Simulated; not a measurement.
# Pd2H8Rb4, r2SCAN: a self-consistent calculation at fixed positions

Program: an electronic-structure code (development build), plane waves with its own PAW datasets. The cell is a crystal's, with a point defect. It was generated, and needn't be a real material.

## Input

Lengths are in Å, energies in eV and positions fractional. Keys for the starting density, mixing and convergence are left out.

```yaml
crystal:
  lattice:
    - [5.761158, -0.003898, -0.001659]
    - [-0.003898, 5.757163, -0.023621]
    - [-0.002418, -0.034436, 8.387545]
  atoms:
    - { symbol: Pd, position: [0.98584, 0.985689, 0.001475] }
    - { symbol: H, position: [0.492881, 0.489737, 0.500234] }
    - { symbol: Pd, position: [0.19541, 0.210833, 0.990494] }
    - { symbol: H, position: [0.3149, 0.700518, 0.483936] }
    - { symbol: H, position: [0.796389, 0.786361, 0.008336] }
    - { symbol: H, position: [0.699362, 0.264002, 0.502305] }
    - { symbol: H, position: [0.000506, 0.003748, 0.200481] }
    - { symbol: H, position: [0.489371, 0.484701, 0.691405] }
    - { symbol: H, position: [0.499342, 0.489689, 0.302401] }
    - { symbol: H, position: [0.001147, 0.006613, 0.800144] }
    - { symbol: Rb, position: [0.983943, 0.508435, 0.253222] }
    - { symbol: Rb, position: [0.995861, 0.5042, 0.755276] }
    - { symbol: Rb, position: [0.51289, 0.023485, 0.248132] }
    - { symbol: Rb, position: [0.517374, 0.989459, 0.766551] }
kpoints:
  mp_grid: { grid: [3, 3, 2], shift: [0.5, 0.0, 0.5] }
magnetization:
  spin_polarized: false
scf:
  occupations: { method: gaussian, width: 0.1732 }
  lower_state_search: "off"
hamiltonian:
  pseudopotentials: { kind: paw }
  xc: r2scan
basis:
  ecutwfc: 500
```

## Result

- Free energy: -27198.3070 eV per cell, -1942.7362 eV per atom (its zero depends on the PAW datasets)
- Energy extrapolated to zero smearing: -27198.2450 eV per cell
- Valence electrons: 80
- k-points at the start of the run: 9
- Spin: not polarised

Electrons near each atom are the smooth valence density's integral over a sphere (radii in Å: Pd 1.40, H 0.66, Rb 1.40). The spheres may overlap, only waves up to 11 Å⁻¹ are summed, and the values aren't ionic charges.

| Atom | Electrons |
|---|---|
| Pd 1 | 19.57 |
| H 2 | 0.40 |
| Pd 3 | 19.14 |
| H 4 | 0.55 |
| H 5 | 0.73 |
| H 6 | 0.56 |
| H 7 | 0.68 |
| H 8 | 0.56 |
| H 9 | 0.55 |
| H 10 | 0.68 |
| Rb 11 | 7.49 |
| Rb 12 | 7.50 |
| Rb 13 | 7.50 |
| Rb 14 | 7.50 |

Long-wave Fourier components of the smooth valence density, as its integral over the cell times exp(-iG·r), in electrons:

| h k l | d, Å | Re | Im |
|---|---|---|---|
| 0 0 1 | 8.387 | 32.9 | 0.65 |
| 1 0 0 | 5.761 | 19.8 | -10.5 |
| 0 1 0 | 5.757 | 18.5 | -13.4 |
| 0 1 -1 | 4.765 | 21.9 | -12.2 |
| 1 0 -1 | 4.750 | 21.1 | -12.1 |
| 1 0 1 | 4.747 | 23.4 | -11.5 |
| 0 1 1 | 4.728 | 21.6 | -11.9 |
| 0 0 2 | 4.194 | 5.86 | 3.09 |
| 1 -1 0 | 4.075 | 9.30 | 0.94 |
| 1 1 0 | 4.069 | -15.1 | -3.19 |
| 1 -1 1 | 3.673 | 25.8 | 1.90 |
| 1 1 -1 | 3.670 | -3.14 | -3.82 |
| 1 -1 -1 | 3.658 | 29.4 | 0.42 |
| 1 1 1 | 3.652 | -0.89 | -5.71 |

This state isn't known to be the ground state.
